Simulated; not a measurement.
# Ga10Cd5S20, a composed functional: a self-consistent calculation at fixed positions

Program: an electronic-structure code (development build), plane waves with its own PAW datasets. The cell is a slab in vacuum. It was generated, and needn't be a real material.

## Input

Lengths are in Å, energies in eV and positions fractional. Keys for the starting density, mixing and convergence are left out.

```yaml
crystal:
  lattice:
    - [10.162192, 0.0, 0.0]
    - [1.439677, -5.319415, 0.0]
    - [0.0, 0.0, 30.97998064]
  atoms:
    - { symbol: Ga, position: [0.37362, 0.267349, 0.34116819] }
    - { symbol: Ga, position: [0.839005, 0.064891, 0.43299473] }
    - { symbol: Ga, position: [0.328766, 0.846579, 0.52531263] }
    - { symbol: Ga, position: [0.819228, 0.562681, 0.61640253] }
    - { symbol: Ga, position: [0.3087, 0.335666, 0.71085709] }
    - { symbol: Ga, position: [0.735892, 0.143036, 0.31393414] }
    - { symbol: Ga, position: [0.211181, 0.869463, 0.40298863] }
    - { symbol: Ga, position: [0.704725, 0.595823, 0.50116833] }
    - { symbol: Ga, position: [0.206503, 0.409685, 0.59619819] }
    - { symbol: Ga, position: [0.683257, 0.15014, 0.68524445] }
    - { symbol: Cd, position: [0.108434, 0.931028, 0.29106639] }
    - { symbol: Cd, position: [0.607508, 0.695042, 0.38550778] }
    - { symbol: Cd, position: [0.10926, 0.417454, 0.47539767] }
    - { symbol: Cd, position: [0.581172, 0.197481, 0.56865385] }
    - { symbol: Cd, position: [0.064637, 0.90745, 0.6619158] }
    - { symbol: S, position: [0.163952, 0.19096, 0.353221] }
    - { symbol: S, position: [0.670911, 0.914789, 0.44415452] }
    - { symbol: S, position: [0.13701, 0.662509, 0.54120334] }
    - { symbol: S, position: [0.634444, 0.41499, 0.627522] }
    - { symbol: S, position: [0.115883, 0.181366, 0.72562927] }
    - { symbol: S, position: [0.552794, 0.981043, 0.31839756] }
    - { symbol: S, position: [0.03133, 0.717522, 0.41097967] }
    - { symbol: S, position: [0.533815, 0.494585, 0.50014939] }
    - { symbol: S, position: [0.032052, 0.224633, 0.60341309] }
    - { symbol: S, position: [0.487985, 0.964952, 0.68668809] }
    - { symbol: S, position: [0.913305, 0.763837, 0.30463445] }
    - { symbol: S, position: [0.408404, 0.510382, 0.40182236] }
    - { symbol: S, position: [0.884407, 0.277832, 0.49429253] }
    - { symbol: S, position: [0.363178, 0.027498, 0.58973639] }
    - { symbol: S, position: [0.855443, 0.778556, 0.67499331] }
    - { symbol: S, position: [0.324455, 0.570404, 0.27437073] }
    - { symbol: S, position: [0.812365, 0.314679, 0.3647701] }
    - { symbol: S, position: [0.304853, 0.057221, 0.45989297] }
    - { symbol: S, position: [0.789849, 0.81005, 0.55599857] }
    - { symbol: S, position: [0.267632, 0.556504, 0.65515358] }
kpoints:
  mp_grid: { grid: [2, 4, 1], shift: [0.5, 0.5, 0.0] }
magnetization:
  spin_polarized: false
scf:
  occupations: { method: fermi_dirac }
  lower_state_search: "off"
hamiltonian:
  pseudopotentials: { kind: paw }
  xc: { exchange: { b88: 0.24, pbe: 0.76 }, correlation: vwn5 }
efield:
  axis: 3
  dipole_correction: true
basis:
  ecutwfc: 420
```

## Result

- Free energy: -98184.5533 eV per cell, -2805.2730 eV per atom (its zero depends on the PAW datasets)
- Energy extrapolated to zero smearing: -98184.4305 eV per cell
- Valence electrons: 350
- k-points at the start of the run: 4
- Spin: not polarised

Electrons near each atom are the smooth valence density's integral over a sphere (radii in Å: Ga 1.40, Cd 1.40, S 1.32). The spheres may overlap, only waves up to 11 Å⁻¹ are summed, and the values aren't ionic charges.

| Atom | Electrons |
|---|---|
| Ga 1 | 12.17 |
| Ga 2 | 12.23 |
| Ga 3 | 12.03 |
| Ga 4 | 12.26 |
| Ga 5 | 12.09 |
| Ga 6 | 12.23 |
| Ga 7 | 12.25 |
| Ga 8 | 12.72 |
| Ga 9 | 12.56 |
| Ga 10 | 11.96 |
| Cd 11 | 18.70 |
| Cd 12 | 18.83 |
| Cd 13 | 18.77 |
| Cd 14 | 18.78 |
| Cd 15 | 18.84 |
| S 16 | 5.39 |
| S 17 | 5.58 |
| S 18 | 5.42 |
| S 19 | 5.52 |
| S 20 | 5.19 |
| S 21 | 5.43 |
| S 22 | 5.39 |
| S 23 | 5.61 |
| S 24 | 5.41 |
| S 25 | 5.17 |
| S 26 | 5.24 |
| S 27 | 5.35 |
| S 28 | 5.43 |
| S 29 | 5.37 |
| S 30 | 5.43 |
| S 31 | 5.12 |
| S 32 | 5.47 |
| S 33 | 5.40 |
| S 34 | 5.39 |
| S 35 | 5.68 |

Long-wave Fourier components of the smooth valence density, as the integral over the cell of the density times exp(-iG·r), in electrons:

| h k l | d, Å | Re | Im |
|---|---|---|---|
| 0 0 1 | 30.980 | -237 | -3.31 |
| 0 0 2 | 15.490 | 25.2 | 0.43 |
| 0 0 3 | 10.327 | 76.3 | 3.39 |
| 1 0 0 | 9.809 | 6.66 | -13.3 |
| 1 0 1 | 9.352 | 2.02 | 2.66 |
| 1 0 -1 | 9.352 | -0.95 | -1.92 |
| 1 0 2 | 8.287 | -11.4 | 8.08 |
| 1 0 -2 | 8.287 | -8.88 | 21.2 |
| 0 0 4 | 7.745 | -28.3 | -0.10 |
| 1 0 3 | 7.112 | 5.18 | -0.92 |
| 1 0 -3 | 7.112 | 5.54 | -5.50 |
| 0 0 5 | 6.196 | -36.6 | -6.41 |
| 1 0 4 | 6.079 | 9.82 | 4.42 |
| 1 0 -4 | 6.079 | 8.52 | -38.0 |

This state isn't known to be the ground state.
